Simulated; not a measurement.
# YbMn2Sb2, PBE with spin-orbit coupling: a self-consistent calculation at fixed positions

Program: an electronic-structure code (development build), plane waves with its own PAW datasets. The cell matches entry 1525187 of the Crystallography Open Database, at 1.026 times its volume per atom.

## Input

Lengths are in Å, energies in eV and positions fractional. Keys for the starting density, mixing and convergence are left out.

```yaml
crystal:
  lattice:
    - [4.561032, 0.0, 0.0]
    - [-2.280516, 3.949973, 0.0]
    - [0.0, 0.0, 7.503211]
  atoms:
    - { symbol: Yb, position: [0.0, 0.0, 0.0] }
    - { symbol: Mn, position: [0.3333, 0.6667, 0.62] }
    - { symbol: Mn, position: [0.6667, 0.3333, 0.38] }
    - { symbol: Sb, position: [0.3333, 0.6667, 0.26] }
    - { symbol: Sb, position: [0.6667, 0.3333, 0.74] }
kpoints:
  mp_grid: { grid: [5, 5, 3], shift: [0.0, 0.0, 0.5] }
magnetization:
  noncollinear: true
  spin_orbit: true
scf:
  occupations: { method: fermi_dirac }
hamiltonian:
  pseudopotentials: { kind: paw_fr }
  xc: pbe
basis:
  ecutwfc: 420
```

## Result

- Free energy: -34581.0358 eV per cell, -6916.2072 eV per atom (its zero depends on the PAW datasets)
- Energy extrapolated to zero smearing: -34580.7940 eV per cell
- Valence electrons: 84
- k-points at the start of the run: 24
- Spin: spinor wavefunctions, with every site's spin moment under 0.01 μB

Electrons near each atom are the smooth valence density's integral over a sphere (radii in Å: Yb 1.40, Mn 1.40, Sb 1.40). The spheres may overlap, only waves up to 11 Å⁻¹ are summed, and the values aren't ionic charges.

| Atom | Electrons |
|---|---|
| Yb 1 | 21.89 |
| Mn 2 | 14.12 |
| Mn 3 | 14.12 |
| Sb 4 | 13.18 |
| Sb 5 | 13.18 |

Long-wave Fourier components of the smooth valence density, as its integral over the cell times exp(-iG·r), in electrons:

| h k l | d, Å | Re | Im |
|---|---|---|---|
| 0 0 1 | 7.503 | -0.02 | 0.00 |
| 1 0 0 | 3.950 | -3.98 | 0.00 |
| 0 1 0 | 3.950 | -3.98 | 0.00 |
| 1 -1 0 | 3.950 | -4.00 | 0.00 |
| 0 0 2 | 3.752 | -0.93 | 0.00 |
| 1 0 1 | 3.495 | 22.7 | 0.00 |
| 1 0 -1 | 3.495 | 30.4 | 0.00 |
| 0 1 1 | 3.495 | 30.4 | 0.00 |
| 0 1 -1 | 3.495 | 22.7 | 0.00 |
| 1 -1 1 | 3.495 | 30.4 | 0.00 |
| 1 -1 -1 | 3.495 | 22.7 | 0.00 |
| 0 1 2 | 2.720 | 37.9 | 0.00 |
| 0 1 -2 | 2.720 | 7.93 | 0.00 |
| 1 0 2 | 2.720 | 7.93 | 0.00 |

A later search on this cell and these settings reached a state 598 meV per atom lower, so the state above isn't the ground state.
